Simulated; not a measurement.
# Ni3Li, PBE: a self-consistent calculation at fixed positions

Program: an electronic-structure code (development build), plane waves with its own PAW datasets. The cell is a known structure type with other elements put in, then strained and with its atoms displaced. It was generated, and needn't be a real material.

## Input

Lengths are in Å, energies in eV and positions fractional. Keys for the starting density, mixing and convergence are left out.

```yaml
crystal:
  lattice:
    - [3.418697, 0.018217, -0.004118]
    - [0.018217, 3.426123, 0.004345]
    - [-0.004118, 0.004345, 3.411349]
  atoms:
    - { symbol: Ni, position: [0.015763, 0.505156, 0.536123] }
    - { symbol: Ni, position: [0.516982, 0.981076, 0.507512] }
    - { symbol: Ni, position: [0.491859, 0.531051, 0.996572] }
    - { symbol: Li, position: [0.007115, 0.962992, 0.98631] }
kpoints:
  mp_grid: { grid: [5, 5, 5], shift: [0.5, 0.0, 0.5] }
magnetization:
  spin_polarized: false
scf:
  occupations: { method: fermi_dirac, width: 0.0115 }
  lower_state_search: "off"
hamiltonian:
  pseudopotentials: { kind: paw }
  xc: pbe
basis:
  ecutwfc: 420
```

## Result

- Free energy: -17723.2080 eV per cell, -4430.8020 eV per atom (its zero depends on the PAW datasets)
- Energy extrapolated to zero smearing: -17723.2068 eV per cell
- Valence electrons: 57
- k-points at the start of the run: 63
- Spin: not polarised

Electrons near each atom are the smooth valence density's integral over a sphere (radii in Å: Ni 1.38, Li 1.40). The spheres may overlap, only waves up to 11 Å⁻¹ are summed, and the values aren't ionic charges.

| Atom | Electrons |
|---|---|
| Ni 1 | 18.04 |
| Ni 2 | 18.03 |
| Ni 3 | 18.07 |
| Li 4 | 3.95 |

Long-wave Fourier components of the smooth valence density, as its integral over the cell times exp(-iG·r), in electrons:

| h k l | d, Å | Re | Im |
|---|---|---|---|
| 0 1 0 | 3.426 | -12.2 | 5.49 |
| 1 0 0 | 3.418 | -12.3 | -0.73 |
| 0 0 1 | 3.411 | -11.9 | 4.43 |
| 1 1 0 | 2.433 | -10.4 | 0.01 |
| 0 1 1 | 2.420 | -10.6 | -1.36 |
| 1 0 -1 | 2.418 | -10.3 | -2.82 |
| 0 1 -1 | 2.414 | -10.1 | 3.17 |
| 1 0 1 | 2.412 | -9.81 | 1.20 |
| 1 -1 0 | 2.407 | -10.4 | 5.96 |
| 1 1 1 | 1.981 | 31.7 | -4.87 |
| 1 1 -1 | 1.981 | 32.3 | 0.04 |
| 1 -1 -1 | 1.970 | 31.7 | 1.60 |
| 1 -1 1 | 1.964 | 31.1 | -3.30 |
| 0 2 0 | 1.713 | 27.4 | -1.28 |

This state isn't known to be the ground state.
